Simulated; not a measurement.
# Sb3Sc3, a composed functional: a self-consistent calculation at fixed positions

Program: an electronic-structure code (development build), plane waves with its own PAW datasets. The cell is a slab in vacuum. It was generated, and needn't be a real material.

## Input

Lengths are in Å, energies in eV and positions fractional. Keys for the starting density, mixing and convergence are left out.

```yaml
crystal:
  lattice:
    - [4.339865, 0.0, 0.0]
    - [2.387508, -3.825363, 0.0]
    - [0.0, 0.0, 21.561647]
  atoms:
    - { symbol: Sb, position: [0.769713, 0.69264, 0.117821] }
    - { symbol: Sb, position: [0.202168, 0.972717, 0.276679] }
    - { symbol: Sb, position: [0.517619, 0.307403, 0.450595] }
    - { symbol: Sc, position: [0.072554, 0.14694, 0.061464] }
    - { symbol: Sc, position: [0.518473, 0.334175, 0.220233] }
    - { symbol: Sc, position: [0.878107, 0.70963, 0.36573] }
kpoints:
  mp_grid: { grid: [5, 5, 1], shift: [0.0, 0.0, 0.0] }
magnetization:
  spin_polarized: false
scf:
  occupations: { method: fermi_dirac }
  lower_state_search: "off"
hamiltonian:
  pseudopotentials: { kind: paw }
  xc: { exchange: slater, correlation: pbe }
basis:
  ecutwfc: 420
```

## Result

- Free energy: -25033.5173 eV per cell, -4172.2529 eV per atom (its zero depends on the PAW datasets)
- Energy extrapolated to zero smearing: -25033.4104 eV per cell
- Valence electrons: 78
- k-points at the start of the run: 13
- Spin: not polarised

Electrons near each atom are the smooth valence density's integral over a sphere (radii in Å: Sb 1.40, Sc 1.40). The spheres may overlap, only waves up to 11 Å⁻¹ are summed, and the values aren't ionic charges.

| Atom | Electrons |
|---|---|
| Sb 1 | 13.30 |
| Sb 2 | 13.27 |
| Sb 3 | 12.94 |
| Sc 4 | 9.55 |
| Sc 5 | 9.43 |
| Sc 6 | 9.30 |

Long-wave Fourier components of the smooth valence density, as the integral over the cell of the density times exp(-iG·r), in electrons:

| h k l | d, Å | Re | Im |
|---|---|---|---|
| 0 0 1 | 21.562 | -0.86 | -52.0 |
| 0 0 2 | 10.781 | -4.05 | -2.02 |
| 0 0 3 | 7.187 | -3.15 | -16.0 |
| 0 0 4 | 5.390 | -0.54 | -3.20 |
| 0 0 5 | 4.312 | -11.0 | -18.2 |
| 1 1 0 | 3.865 | -1.15 | 0.06 |
| 0 1 0 | 3.825 | 1.81 | -3.21 |
| 1 1 1 | 3.805 | -8.78 | -16.9 |
| 1 1 -1 | 3.805 | -4.54 | -17.9 |
| 0 1 1 | 3.767 | 5.75 | 1.69 |
| 0 1 -1 | 3.767 | 1.35 | 8.20 |
| 1 0 0 | 3.682 | -1.38 | 4.20 |
| 1 1 2 | 3.639 | -15.4 | 10.6 |
| 1 1 -2 | 3.639 | 7.47 | -0.59 |

This state isn't known to be the ground state.
